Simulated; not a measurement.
# Rh5Y, r2SCAN: a self-consistent calculation at fixed positions

Program: an electronic-structure code (development build), plane waves with its own PAW datasets. The cell is disordered. It was generated, and needn't be a real material.

## Input

Lengths are in Å, energies in eV and positions fractional. Keys for the starting density, mixing and convergence are left out.

```yaml
crystal:
  lattice:
    - [5.328926, -0.601052, 0.909824]
    - [0.356063, 4.993244, -0.351171]
    - [-0.280955, -0.267501, 4.170449]
  atoms:
    - { symbol: Rh, position: [0.209553, 0.833808, 0.161151] }
    - { symbol: Rh, position: [0.747688, 0.906296, 0.143946] }
    - { symbol: "Y", position: [0.503304, 0.405766, 0.264417] }
    - { symbol: Rh, position: [0.490408, 0.010694, 0.696725] }
    - { symbol: Rh, position: [0.997606, 0.111724, 0.670923] }
    - { symbol: Rh, position: [0.910231, 0.600993, 0.62475] }
kpoints:
  mp_grid: { grid: [4, 4, 4], shift: [0.0, 0.0, 0.5] }
magnetization:
  spin_polarized: false
scf:
  occupations: { method: fermi_dirac }
  lower_state_search: "off"
hamiltonian:
  pseudopotentials: { kind: paw }
  xc: r2scan
basis:
  ecutwfc: 500
```

## Result

- Free energy: -35936.0069 eV per cell, -5989.3345 eV per atom (its zero depends on the PAW datasets)
- Energy extrapolated to zero smearing: -35935.8811 eV per cell
- Valence electrons: 96
- k-points at the start of the run: 32
- Spin: not polarised

Electrons near each atom are the smooth valence density's integral over a sphere (radii in Å: Rh 1.40, Y 1.40). The spheres may overlap, only waves up to 11 Å⁻¹ are summed, and the values aren't ionic charges.

| Atom | Electrons |
|---|---|
| Rh 1 | 16.25 |
| Rh 2 | 16.43 |
| Y 3 | 8.88 |
| Rh 4 | 16.33 |
| Rh 5 | 16.23 |
| Rh 6 | 16.21 |

Long-wave Fourier components of the smooth valence density, as its integral over the cell times exp(-iG·r), in electrons:

| h k l | d, Å | Re | Im |
|---|---|---|---|
| 1 0 0 | 5.404 | 7.43 | 7.79 |
| 0 1 0 | 4.967 | 25.9 | 14.0 |
| 0 0 1 | 4.127 | -5.46 | 4.71 |
| 1 -1 0 | 3.728 | -4.36 | -7.11 |
| 1 1 0 | 3.590 | -4.90 | 3.34 |
| 1 0 1 | 3.454 | -11.1 | 6.78 |
| 0 1 -1 | 3.405 | -4.76 | 4.15 |
| 1 0 -1 | 3.130 | -2.40 | -12.0 |
| 1 -1 1 | 3.035 | 1.50 | -2.00 |
| 0 1 1 | 2.985 | 19.3 | 11.7 |
| 1 1 -1 | 2.748 | -3.79 | 23.1 |
| 2 0 0 | 2.702 | 9.91 | 4.97 |
| 1 1 1 | 2.671 | 18.7 | -11.0 |
| 1 -1 -1 | 2.558 | 1.35 | 11.9 |

This state isn't known to be the ground state.
